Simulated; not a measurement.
# Sb2BaPt2, r2SCAN: a self-consistent calculation at fixed positions

Program: an electronic-structure code (development build), plane waves with its own PAW datasets. The cell is a known structure type with other elements put in, then strained and with its atoms displaced. It was generated, and needn't be a real material.

## Input

Lengths are in Å, energies in eV and positions fractional. Keys for the starting density, mixing and convergence are left out.

```yaml
crystal:
  lattice:
    - [0.025284, 4.659576, 0.020219]
    - [4.546828, 0.025284, 0.001066]
    - [2.284342, 2.309932, -7.47702]
  atoms:
    - { symbol: Sb, position: [0.358167, 0.339099, 0.248473] }
    - { symbol: Sb, position: [0.648973, 0.583238, 0.736956] }
    - { symbol: Ba, position: [0.95062, 0.003416, 0.024267] }
    - { symbol: Pt, position: [0.762624, 0.230191, 0.490158] }
    - { symbol: Pt, position: [0.260354, 0.779949, 0.487849] }
kpoints:
  mp_grid: { grid: [4, 4, 3], shift: [0.5, 0.0, 0.5] }
magnetization:
  spin_polarized: false
scf:
  occupations: { method: fermi_dirac }
  lower_state_search: "off"
hamiltonian:
  pseudopotentials: { kind: paw }
  xc: r2scan
basis:
  ecutwfc: 500
```

## Result

- Free energy: -44037.7999 eV per cell, -8807.5600 eV per atom (its zero depends on the PAW datasets)
- Energy extrapolated to zero smearing: -44037.7122 eV per cell
- Valence electrons: 76
- k-points at the start of the run: 24
- Spin: not polarised

Electrons near each atom are the smooth valence density's integral over a sphere (radii in Å: Sb 1.40, Ba 1.40, Pt 1.40). The spheres may overlap, only waves up to 11 Å⁻¹ are summed, and the values aren't ionic charges.

| Atom | Electrons |
|---|---|
| Sb 1 | 13.04 |
| Sb 2 | 12.95 |
| Ba 3 | 7.31 |
| Pt 4 | 16.70 |
| Pt 5 | 16.72 |

Long-wave Fourier components of the smooth valence density, as its integral over the cell times exp(-iG·r), in electrons:

| h k l | d, Å | Re | Im |
|---|---|---|---|
| 0 0 1 | 7.487 | -26.1 | -3.57 |
| 1 0 0 | 4.460 | -8.38 | 2.07 |
| 1 0 1 | 4.438 | -12.4 | 0.51 |
| 0 1 0 | 4.351 | -5.86 | -4.23 |
| 0 1 1 | 4.350 | -13.2 | -5.45 |
| 0 0 2 | 3.744 | 9.29 | 0.21 |
| 1 0 -1 | 3.421 | 19.5 | 0.79 |
| 1 0 2 | 3.391 | 17.4 | 0.96 |
| 0 1 -1 | 3.362 | 13.6 | 3.61 |
| 0 1 2 | 3.361 | 21.1 | 3.89 |
| 1 1 1 | 3.272 | -1.10 | 6.36 |
| 1 -1 0 | 3.236 | -1.35 | -2.75 |
| 1 1 0 | 3.005 | 22.8 | -1.73 |
| 1 1 2 | 2.991 | 25.5 | 0.87 |

This state isn't known to be the ground state.
